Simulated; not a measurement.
# Ba2ZrNiO5, a composed functional: a self-consistent calculation at fixed positions

Program: an electronic-structure code (development build), plane waves with its own PAW datasets. The cell is a crystal's, with a point defect. It was generated, and needn't be a real material.

## Input

Lengths are in Å, energies in eV and positions fractional. Keys for the starting density, mixing and convergence are left out.

```yaml
crystal:
  lattice:
    - [-0.08443, 4.173952, 4.253929]
    - [3.862751, 0.15211, 4.017389]
    - [3.992658, 4.067319, 0.022203]
  atoms:
    - { symbol: Ba, position: [0.253651, 0.261965, 0.2456] }
    - { symbol: Ba, position: [0.75244, 0.749658, 0.739307] }
    - { symbol: Zr, position: [0.497232, 0.501345, 0.503886] }
    - { symbol: Ni, position: [0.995205, 0.99934, 0.001105] }
    - { symbol: O, position: [0.760199, 0.238566, 0.22662] }
    - { symbol: O, position: [0.237235, 0.775415, 0.240921] }
    - { symbol: O, position: [0.221571, 0.760996, 0.775679] }
    - { symbol: O, position: [0.776446, 0.227318, 0.757946] }
    - { symbol: O, position: [0.755581, 0.766061, 0.228884] }
kpoints:
  mp_grid: { grid: [4, 4, 4], shift: [0.5, 0.5, 0.5] }
magnetization:
  spin_polarized: false
scf:
  occupations: { method: cold, width: 0.0654 }
  lower_state_search: "off"
hamiltonian:
  pseudopotentials: { kind: paw }
  xc: { exchange: { pbe: 0.25, slater: 0.75 }, correlation: pbe }
total_charge: -1
basis:
  ecutwfc: 420
```

## Result

- Free energy: -24144.5909 eV per cell, -2682.7323 eV per atom (its zero depends on the PAW datasets)
- Energy extrapolated to zero smearing: -24144.5909 eV per cell
- Valence electrons: 81
- k-points at the start of the run: 32
- Spin: not polarised

Electrons near each atom are the smooth valence density's integral over a sphere (radii in Å: Ba 1.40, Zr 1.40, Ni 1.38, O 0.95). The spheres may overlap, only waves up to 11 Å⁻¹ are summed, and the values aren't ionic charges.

| Atom | Electrons |
|---|---|
| Ba 1 | 7.47 |
| Ba 2 | 7.45 |
| Zr 3 | 10.38 |
| Ni 4 | 18.81 |
| O 5 | 5.65 |
| O 6 | 5.63 |
| O 7 | 5.66 |
| O 8 | 5.64 |
| O 9 | 5.63 |

Long-wave Fourier components of the smooth valence density, as its integral over the cell times exp(-iG·r), in electrons:

| h k l | d, Å | Re | Im |
|---|---|---|---|
| 1 0 0 | 4.830 | 9.94 | 5.79 |
| 1 1 1 | 4.699 | 9.35 | 5.99 |
| 0 0 1 | 4.670 | 9.90 | -5.28 |
| 0 1 0 | 4.473 | 9.68 | 5.42 |
| 1 1 0 | 4.114 | 27.8 | 1.87 |
| 1 0 1 | 4.038 | 17.6 | 1.43 |
| 0 1 1 | 3.966 | 17.7 | -0.24 |
| 2 1 1 | 2.978 | 21.5 | 2.43 |
| 1 0 -1 | 2.935 | 21.4 | -0.03 |
| 1 1 2 | 2.849 | 12.2 | 0.86 |
| 1 -1 0 | 2.810 | 12.2 | 0.68 |
| 0 1 -1 | 2.794 | 20.2 | 0.80 |
| 1 2 1 | 2.782 | 19.9 | -0.57 |
| 2 1 0 | 2.549 | 9.11 | -3.19 |

This state isn't known to be the ground state.
